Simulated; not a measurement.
# SrVO3, PBE: a self-consistent calculation at fixed positions

Program: an electronic-structure code (development build), plane waves with its own PAW datasets. The cell is strained, with displaced atoms. It was generated, and needn't be a real material.

## Input

Lengths are in Å, energies in eV and positions fractional. Keys for the starting density, mixing and convergence are left out.

```yaml
crystal:
  lattice:
    - [3.862614, 0.06796, -0.002816]
    - [0.06796, 3.859003, 0.010829]
    - [-0.002816, 0.010829, 3.862177]
  atoms:
    - { symbol: Sr, position: [0.519056, 0.515545, 0.506901] }
    - { symbol: V, position: [0.011696, 0.993152, 0.014218] }
    - { symbol: O, position: [0.552534, 0.992736, 0.967952] }
    - { symbol: O, position: [0.004599, 0.498642, 0.984495] }
    - { symbol: O, position: [0.003912, 0.993477, 0.539212] }
kpoints:
  mp_grid: { grid: [5, 5, 5], shift: [0.5, 0.5, 0.5] }
magnetization:
  spin_polarized: false
scf:
  occupations: { method: fermi_dirac }
  lower_state_search: "off"
hamiltonian:
  pseudopotentials: { kind: paw }
  xc: pbe
basis:
  ecutwfc: 420
```

## Result

- Free energy: -8164.6928 eV per cell, -1632.9386 eV per atom (its zero depends on the PAW datasets)
- Energy extrapolated to zero smearing: -8164.6768 eV per cell
- Valence electrons: 41
- k-points at the start of the run: 63
- Spin: not polarised

Electrons near each atom are the smooth valence density's integral over a sphere (radii in Å: Sr 1.40, V 1.40, O 0.95). The spheres may overlap, only waves up to 11 Å⁻¹ are summed, and the values aren't ionic charges.

| Atom | Electrons |
|---|---|
| Sr 1 | 8.09 |
| V 2 | 13.61 |
| O 3 | 5.75 |
| O 4 | 5.73 |
| O 5 | 5.74 |

Long-wave Fourier components of the smooth valence density, as its integral over the cell times exp(-iG·r), in electrons:

| h k l | d, Å | Re | Im |
|---|---|---|---|
| 0 0 1 | 3.862 | 8.64 | 2.18 |
| 1 0 0 | 3.861 | 8.95 | 1.41 |
| 0 1 0 | 3.857 | 8.64 | 1.40 |
| 1 1 0 | 2.778 | 7.76 | 0.23 |
| 0 1 1 | 2.737 | 7.49 | 0.52 |
| 1 0 -1 | 2.733 | 8.17 | 0.50 |
| 1 0 1 | 2.728 | 7.56 | 0.07 |
| 0 1 -1 | 2.721 | 7.57 | -0.70 |
| 1 -1 0 | 2.682 | 7.61 | 0.46 |
| 1 1 1 | 2.258 | -7.00 | 0.87 |
| 1 1 -1 | 2.252 | -6.56 | 2.06 |
| 1 -1 -1 | 2.208 | -6.27 | 1.50 |
| 1 -1 1 | 2.198 | -6.74 | 0.37 |
| 0 0 2 | 1.931 | 15.4 | -0.82 |

This state isn't known to be the ground state.
